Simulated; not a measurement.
# Y2Os4Ga4Be2Li2Sb2, a composed functional: a self-consistent calculation at fixed positions

Program: an electronic-structure code (development build), plane waves with its own PAW datasets. The cell is a stack of two films. It was generated, and needn't be a real material.

## Input

Lengths are in Å, energies in eV and positions fractional. Keys for the starting density, mixing and convergence are left out.

```yaml
crystal:
  lattice:
    - [7.997114, -0.012228, 0.11227]
    - [1.072034, -4.161524, 0.028045]
    - [0.125481, -0.029314, 8.996875]
  atoms:
    - { symbol: "Y", position: [0.929149, 0.594292, 0.129322] }
    - { symbol: "Y", position: [0.539967, 0.729117, 0.440843] }
    - { symbol: Os, position: [0.341429, 0.368256, 0.225111] }
    - { symbol: Os, position: [0.933597, 0.551179, 0.510314] }
    - { symbol: Os, position: [0.54309, 0.768486, 0.081657] }
    - { symbol: Os, position: [0.135806, 0.994548, 0.363574] }
    - { symbol: Ga, position: [0.252242, 0.92855, 0.096843] }
    - { symbol: Ga, position: [0.840215, 0.138598, 0.395184] }
    - { symbol: Ga, position: [0.665741, 0.220264, 0.181058] }
    - { symbol: Ga, position: [0.254329, 0.426887, 0.463253] }
    - { symbol: Be, position: [0.094826, 0.10962, 0.730389] }
    - { symbol: Be, position: [0.636179, 0.838682, 0.689592] }
    - { symbol: Li, position: [0.329172, 0.525205, 0.674754] }
    - { symbol: Li, position: [0.669347, 0.279386, 0.83545] }
    - { symbol: Sb, position: [0.431286, 0.938085, 0.856934] }
    - { symbol: Sb, position: [0.950194, 0.671153, 0.800736] }
kpoints:
  mp_grid: { grid: [3, 4, 2], shift: [0.0, 0.5, 0.5] }
magnetization:
  spin_polarized: false
scf:
  occupations: { method: fermi_dirac }
  lower_state_search: "off"
hamiltonian:
  pseudopotentials: { kind: paw }
  xc: { exchange: { rpw86: 0.27, rpbe: 0.73 }, correlation: pbe }
basis:
  ecutwfc: 420
```

## Result

- Free energy: -82169.5095 eV per cell, -5135.5943 eV per atom (its zero depends on the PAW datasets)
- Energy extrapolated to zero smearing: -82169.3438 eV per cell
- Valence electrons: 178
- k-points at the start of the run: 12
- Spin: not polarised

Electrons near each atom are the smooth valence density's integral over a sphere (radii in Å: Y 1.40, Os 1.40, Ga 1.40, Be 1.31, Li 1.40, Sb 1.40). The spheres may overlap, only waves up to 11 Å⁻¹ are summed, and the values aren't ionic charges.

| Atom | Electrons |
|---|---|
| Y 1 | 8.82 |
| Y 2 | 8.91 |
| Os 3 | 14.99 |
| Os 4 | 14.84 |
| Os 5 | 15.27 |
| Os 6 | 14.91 |
| Ga 7 | 12.70 |
| Ga 8 | 12.70 |
| Ga 9 | 12.51 |
| Ga 10 | 12.87 |
| Be 11 | 1.55 |
| Be 12 | 2.01 |
| Li 13 | 3.06 |
| Li 14 | 2.71 |
| Sb 15 | 13.67 |
| Sb 16 | 13.30 |

Long-wave Fourier components of the smooth valence density, as its integral over the cell times exp(-iG·r), in electrons:

| h k l | d, Å | Re | Im |
|---|---|---|---|
| 0 0 1 | 8.994 | -5.95 | -39.6 |
| 1 0 0 | 7.739 | -1.60 | -11.7 |
| 1 0 1 | 5.942 | -36.5 | 8.68 |
| 1 0 -1 | 5.794 | -20.2 | -6.34 |
| 0 0 2 | 4.497 | 3.17 | 7.93 |
| 0 1 0 | 4.160 | -0.38 | 12.1 |
| 1 1 0 | 4.120 | -13.4 | -5.98 |
| 1 0 2 | 3.932 | 6.98 | 12.8 |
| 2 0 0 | 3.870 | 4.75 | 17.4 |
| 1 0 -2 | 3.846 | 0.12 | -13.2 |
| 0 1 1 | 3.785 | -3.25 | 9.98 |
| 1 1 1 | 3.774 | -5.41 | -33.5 |
| 0 1 -1 | 3.767 | 37.7 | 20.0 |
| 1 1 -1 | 3.718 | -4.51 | 9.94 |

This state isn't known to be the ground state.
